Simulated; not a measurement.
# AmP, r2SCAN +U: a self-consistent calculation at fixed positions

Program: an electronic-structure code (development build), plane waves with its own PAW datasets. The cell matches entry 1008974 of the Crystallography Open Database, at 1.044 times its volume per atom.

## Input

Lengths are in Å, energies in eV and positions fractional. Keys for the starting density, mixing and convergence are left out.

```yaml
crystal:
  lattice:
    - [0.0, 2.896669, 2.896669]
    - [2.896669, 0.0, 2.896669]
    - [2.896669, 2.896669, 0.0]
  atoms:
    - { symbol: Am, position: [0.0, 0.0, 0.0] }
    - { symbol: P, position: [0.5, 0.5, 0.5] }
kpoints:
  mp_grid: { grid: [5, 5, 5], shift: [0.0, 0.0, 0.0] }
magnetization:
  spin_polarized: false
scf:
  occupations: { method: fermi_dirac }
hamiltonian:
  pseudopotentials: { kind: paw }
  xc: r2scan
  hubbard:
    projectors: all-electron-ortho-atomic
    sites: [{ species: Am, l: f, u_eff: 5.62 }]
basis:
  ecutwfc: 500
```

## Result

- Free energy: -16377.4976 eV per cell, -8188.7488 eV per atom (its zero depends on the PAW datasets)
- Energy extrapolated to zero smearing: -16377.4899 eV per cell
- Valence electrons: 22
- k-points at the start of the run: 63 (the crystal's symmetry wasn't imposed)
- Spin: not polarised

Electrons near each atom are the smooth valence density's integral over a sphere (radii in Å: Am 1.40, P 1.39). The spheres may overlap, only waves up to 11 Å⁻¹ are summed, and the values aren't ionic charges.

| Atom | Electrons |
|---|---|
| Am 1 | 14.22 |
| P 2 | 4.67 |

Eigenvalues of the Hubbard occupation matrices (for one spin):

- Am 1 5f: 0.00 0.02 0.02 0.02 0.99 0.99 0.99

Long-wave Fourier components of the smooth valence density, as the integral over the cell of the density times exp(-iG·r), in electrons:

| h k l | d, Å | Re | Im |
|---|---|---|---|
| 0 0 1 | 3.345 | 7.23 | 0.00 |
| 0 1 0 | 3.345 | 7.23 | 0.00 |
| 1 0 0 | 3.345 | 7.23 | 0.00 |
| 1 1 1 | 3.345 | 7.23 | 0.00 |
| 0 1 1 | 2.897 | 9.90 | 0.00 |
| 1 0 1 | 2.897 | 9.90 | 0.00 |
| 1 1 0 | 2.897 | 9.90 | 0.00 |
| 0 1 -1 | 2.048 | 5.14 | 0.00 |
| 1 0 -1 | 2.048 | 5.14 | 0.00 |
| 1 1 2 | 2.048 | 5.14 | 0.00 |
| 1 2 1 | 2.048 | 5.14 | 0.00 |
| 1 -1 0 | 2.048 | 5.14 | 0.00 |
| 2 1 1 | 2.048 | 5.14 | 0.00 |
| 1 1 -1 | 1.747 | 3.43 | 0.00 |

This state isn't known to be the ground state.
